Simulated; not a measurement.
# Ag5O6Pb2F, PBE: a self-consistent calculation at fixed positions

Program: an electronic-structure code (development build), plane waves with its own PAW datasets. The cell is a crystal's, with a point defect. It was generated, and needn't be a real material.

## Input

Lengths are in Å, energies in eV and positions fractional. Keys for the starting density, mixing and convergence are left out.

```yaml
crystal:
  lattice:
    - [5.961469, 0.010444, -0.037453]
    - [-2.97169, 5.193787, 0.072026]
    - [-0.040471, 0.066505, 6.497431]
  atoms:
    - { symbol: Ag, position: [0.501795, 0.001051, 0.996901] }
    - { symbol: Ag, position: [0.991355, 0.496207, 0.997975] }
    - { symbol: Ag, position: [0.486313, 0.485688, 0.000342] }
    - { symbol: O, position: [0.368758, 0.999615, 0.682714] }
    - { symbol: O, position: [0.990495, 0.375674, 0.693024] }
    - { symbol: O, position: [0.62152, 0.621385, 0.690989] }
    - { symbol: O, position: [0.998484, 0.619106, 0.310625] }
    - { symbol: O, position: [0.618564, 0.991914, 0.316624] }
    - { symbol: O, position: [0.376926, 0.372935, 0.314468] }
    - { symbol: Ag, position: [0.007747, 0.003745, 0.243386] }
    - { symbol: Ag, position: [0.010898, 0.01024, 0.761521] }
    - { symbol: Pb, position: [0.671526, 0.327316, 0.499201] }
    - { symbol: Pb, position: [0.321245, 0.661114, 0.506348] }
    - { symbol: F, position: [0.435698, 0.234888, 0.761256] }
kpoints:
  mp_grid: { grid: [4, 4, 3], shift: [0.0, 0.0, 0.0] }
magnetization:
  spin_polarized: true
scf:
  occupations: { method: cold, width: 0.0917 }
hamiltonian:
  pseudopotentials: { kind: paw }
  xc: pbe
total_charge: -1
basis:
  ecutwfc: 420
```

## Result

- Free energy: -65948.2319 eV per cell, -4710.5880 eV per atom (its zero depends on the PAW datasets)
- Energy extrapolated to zero smearing: -65948.2300 eV per cell
- Valence electrons: 167
- k-points at the start of the run: 26
- Spin: collinear, with every site's spin moment under 0.01 μB

Electrons near each atom are the smooth valence density's integral over a sphere (radii in Å: Ag 1.40, O 0.95, Pb 1.40, F 0.96). The spheres may overlap, only waves up to 11 Å⁻¹ are summed, and the values aren't ionic charges.

| Atom | Electrons |
|---|---|
| Ag 1 | 18.13 |
| Ag 2 | 18.11 |
| Ag 3 | 18.22 |
| O 4 | 5.92 |
| O 5 | 5.66 |
| O 6 | 5.62 |
| O 7 | 5.63 |
| O 8 | 5.60 |
| O 9 | 5.61 |
| Ag 10 | 17.99 |
| Ag 11 | 18.07 |
| Pb 12 | 12.30 |
| Pb 13 | 12.21 |
| F 14 | 7.06 |

Long-wave Fourier components of the smooth valence density, as its integral over the cell times exp(-iG·r), in electrons:

| h k l | d, Å | Re | Im |
|---|---|---|---|
| 0 0 1 | 6.496 | 17.3 | 7.43 |
| 0 1 0 | 5.198 | 1.30 | -9.95 |
| 1 0 0 | 5.180 | -3.97 | -4.81 |
| 1 -1 0 | 5.163 | 1.75 | -7.08 |
| 0 1 1 | 4.100 | 3.93 | -1.77 |
| 1 -1 -1 | 4.084 | -6.00 | -2.01 |
| 1 0 -1 | 4.051 | -5.54 | 5.12 |
| 1 0 1 | 4.048 | -0.22 | -5.67 |
| 0 1 -1 | 4.019 | -8.57 | -2.19 |
| 1 -1 1 | 4.001 | 4.13 | 0.39 |
| 0 0 2 | 3.248 | 4.41 | 2.23 |
| 1 1 0 | 3.001 | 12.3 | 3.65 |
| 1 -2 0 | 2.991 | 21.0 | 2.79 |
| 2 -1 0 | 2.981 | 10.6 | -0.41 |

This state isn't known to be the ground state.
